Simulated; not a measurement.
# Fe4F8, RPBE: a self-consistent calculation at fixed positions

Program: an electronic-structure code (development build), plane waves with its own PAW datasets. The cell is a known structure type with other elements put in, at an estimated volume. It was generated, and needn't be a real material.

## Input

Lengths are in Å, energies in eV and positions fractional. Keys for the starting density, mixing and convergence are left out.

```yaml
crystal:
  lattice:
    - [5.1256, 0.0, 0.0]
    - [0.0, 5.1256, 0.0]
    - [0.0, 0.0, 5.1256]
  atoms:
    - { symbol: Fe, position: [0.0, 0.0, 0.0] }
    - { symbol: Fe, position: [0.5, 0.0, 0.5] }
    - { symbol: Fe, position: [0.5, 0.5, 0.0] }
    - { symbol: Fe, position: [0.0, 0.5, 0.5] }
    - { symbol: F, position: [0.35115, 0.35115, 0.35115] }
    - { symbol: F, position: [0.14885, 0.64885, 0.85115] }
    - { symbol: F, position: [0.85115, 0.14885, 0.64885] }
    - { symbol: F, position: [0.64885, 0.85115, 0.14885] }
    - { symbol: F, position: [0.64885, 0.64885, 0.64885] }
    - { symbol: F, position: [0.85115, 0.35115, 0.14885] }
    - { symbol: F, position: [0.14885, 0.85115, 0.35115] }
    - { symbol: F, position: [0.35115, 0.14885, 0.85115] }
kpoints:
  mp_grid: { grid: [4, 4, 4], shift: [0.0, 0.0, 0.0] }
magnetization:
  spin_polarized: false
scf:
  occupations: { method: gaussian, width: 0.0136 }
  lower_state_search: "off"
hamiltonian:
  pseudopotentials: { kind: paw }
  xc: rpbe
basis:
  ecutwfc: 420
```

## Result

- Free energy: -24417.8571 eV per cell, -2034.8214 eV per atom (its zero depends on the PAW datasets)
- Energy extrapolated to zero smearing: -24417.8571 eV per cell
- Valence electrons: 120
- k-points at the start of the run: 11
- Spin: not polarised

Electrons near each atom are the smooth valence density's integral over a sphere (radii in Å: Fe 1.40, F 0.96). The spheres may overlap, only waves up to 11 Å⁻¹ are summed, and the values aren't ionic charges.

| Atom | Electrons |
|---|---|
| Fe 1 | 15.35 |
| Fe 2 | 15.35 |
| Fe 3 | 15.35 |
| Fe 4 | 15.35 |
| F 5 | 6.69 |
| F 6 | 6.69 |
| F 7 | 6.69 |
| F 8 | 6.69 |
| F 9 | 6.69 |
| F 10 | 6.69 |
| F 11 | 6.69 |
| F 12 | 6.69 |

Long-wave Fourier components of the smooth valence density, as the integral over the cell of the density times exp(-iG·r), in electrons:

| h k l | d, Å | Re | Im |
|---|---|---|---|
| 1 1 1 | 2.959 | 35.9 | 0.00 |
| 1 1 -1 | 2.959 | 35.9 | 0.00 |
| 1 -1 1 | 2.959 | 35.9 | 0.00 |
| 1 -1 -1 | 2.959 | 35.9 | 0.00 |
| 0 0 2 | 2.563 | 29.7 | 0.00 |
| 0 2 0 | 2.563 | 29.7 | 0.00 |
| 2 0 0 | 2.563 | 29.7 | 0.00 |
| 0 2 1 | 2.292 | 27.8 | 0.00 |
| 0 2 -1 | 2.292 | -27.8 | 0.00 |
| 1 0 2 | 2.292 | 27.8 | 0.00 |
| 1 0 -2 | 2.292 | -27.8 | 0.00 |
| 2 1 0 | 2.292 | 27.8 | 0.00 |
| 2 -1 0 | 2.292 | -27.8 | 0.00 |
| 1 2 1 | 2.092 | -15.2 | 0.00 |

This state isn't known to be the ground state. Spin polarisation was switched off, and a magnetic state may lie much lower.
